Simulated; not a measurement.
# YPd2Si2, r2SCAN: a self-consistent calculation at fixed positions

Program: an electronic-structure code (development build), plane waves with its own PAW datasets. The cell matches entry 1539347 of the Crystallography Open Database, at 1.046 times its volume per atom.

## Input

Lengths are in Å, energies in eV and positions fractional. Keys for the starting density, mixing and convergence are left out.

```yaml
crystal:
  lattice:
    - [0.0, 4.18737, 0.0]
    - [4.18737, 0.0, 0.0]
    - [2.093685, 2.093685, -4.995405]
  atoms:
    - { symbol: "Y", position: [0.0, 0.0, 0.0] }
    - { symbol: Pd, position: [0.75, 0.25, 0.5] }
    - { symbol: Pd, position: [0.25, 0.75, 0.5] }
    - { symbol: Si, position: [0.375, 0.375, 0.25] }
    - { symbol: Si, position: [0.625, 0.625, 0.75] }
kpoints:
  mp_grid: { grid: [5, 5, 4], shift: [0.0, 0.0, 0.0] }
magnetization:
  spin_polarized: false
scf:
  occupations: { method: fermi_dirac, width: 0.0316 }
  lower_state_search: "off"
hamiltonian:
  pseudopotentials: { kind: paw }
  xc: r2scan
basis:
  ecutwfc: 500
```

## Result

- Free energy: -19114.1500 eV per cell, -3822.8300 eV per atom (its zero depends on the PAW datasets)
- Energy extrapolated to zero smearing: -19114.1473 eV per cell
- Valence electrons: 55
- k-points at the start of the run: 33
- Spin: not polarised

Electrons near each atom are the smooth valence density's integral over a sphere (radii in Å: Y 1.40, Pd 1.40, Si 1.40). The spheres may overlap, only waves up to 11 Å⁻¹ are summed, and the values aren't ionic charges.

| Atom | Electrons |
|---|---|
| Y 1 | 8.75 |
| Pd 2 | 17.60 |
| Pd 3 | 17.60 |
| Si 4 | 3.64 |
| Si 5 | 3.64 |

Long-wave Fourier components of the smooth valence density, as its integral over the cell times exp(-iG·r), in electrons:

| h k l | d, Å | Re | Im |
|---|---|---|---|
| 0 0 1 | 4.995 | -22.4 | 0.00 |
| 0 1 0 | 3.862 | 4.02 | 0.00 |
| 0 1 1 | 3.862 | 4.01 | 0.00 |
| 1 0 0 | 3.862 | 4.02 | 0.00 |
| 1 0 1 | 3.862 | 4.01 | 0.00 |
| 1 1 1 | 2.961 | -16.0 | 0.00 |
| 1 -1 0 | 2.961 | -16.0 | 0.00 |
| 0 1 2 | 2.607 | 5.22 | 0.00 |
| 0 1 -1 | 2.607 | 5.22 | 0.00 |
| 1 0 2 | 2.607 | 5.22 | 0.00 |
| 1 0 -1 | 2.607 | 5.22 | 0.00 |
| 1 1 0 | 2.547 | 24.3 | 0.00 |
| 1 1 2 | 2.547 | 24.3 | 0.00 |
| 1 -1 1 | 2.547 | 24.3 | 0.00 |

This state isn't known to be the ground state.
